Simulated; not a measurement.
# SbGd, r2SCAN: a self-consistent calculation at fixed positions

Program: an electronic-structure code (development build), plane waves with its own PAW datasets. The cell is a known structure type with other elements put in, at an estimated volume. It was generated, and needn't be a real material.

## Input

Lengths are in Å, energies in eV and positions fractional. Keys for the starting density, mixing and convergence are left out.

```yaml
crystal:
  lattice:
    - [0.0, 3.144903, 3.144903]
    - [3.144903, 0.0, 3.144903]
    - [3.144903, 3.144903, 0.0]
  atoms:
    - { symbol: Sb, position: [0.5, 0.5, 0.5] }
    - { symbol: Gd, position: [0.0, 0.0, 0.0] }
kpoints:
  mp_grid: { grid: [5, 5, 5], shift: [0.0, 0.0, 0.0] }
magnetization:
  spin_polarized: false
scf:
  occupations: { method: fermi_dirac }
  lower_state_search: "off"
hamiltonian:
  pseudopotentials: { kind: paw }
  xc: r2scan
basis:
  ecutwfc: 500
```

## Result

- Free energy: -15839.2587 eV per cell, -7919.6293 eV per atom (its zero depends on the PAW datasets)
- Energy extrapolated to zero smearing: -15839.1308 eV per cell
- Valence electrons: 33
- k-points at the start of the run: 10
- Spin: not polarised

Electrons near each atom are the smooth valence density's integral over a sphere (radii in Å: Sb 1.40, Gd 1.40). The spheres may overlap, only waves up to 11 Å⁻¹ are summed, and the values aren't ionic charges.

| Atom | Electrons |
|---|---|
| Sb 1 | 13.31 |
| Gd 2 | 15.74 |

Long-wave Fourier components of the smooth valence density, as its integral over the cell times exp(-iG·r), in electrons:

| h k l | d, Å | Re | Im |
|---|---|---|---|
| 0 0 1 | 3.631 | 1.72 | 0.00 |
| 0 1 0 | 3.631 | 1.72 | 0.00 |
| 1 0 0 | 3.631 | 1.72 | 0.00 |
| 1 1 1 | 3.631 | 1.72 | 0.00 |
| 0 1 1 | 3.145 | 20.1 | 0.00 |
| 1 0 1 | 3.145 | 20.1 | 0.00 |
| 1 1 0 | 3.145 | 20.1 | 0.00 |
| 0 1 -1 | 2.224 | 14.2 | 0.00 |
| 1 0 -1 | 2.224 | 14.2 | 0.00 |
| 1 1 2 | 2.224 | 14.2 | 0.00 |
| 1 2 1 | 2.224 | 14.2 | 0.00 |
| 1 -1 0 | 2.224 | 14.2 | 0.00 |
| 2 1 1 | 2.224 | 14.2 | 0.00 |
| 0 1 2 | 1.896 | 0.69 | 0.00 |

A later search on this cell and these settings reached a state 319 meV per atom lower, so the state above isn't the ground state.
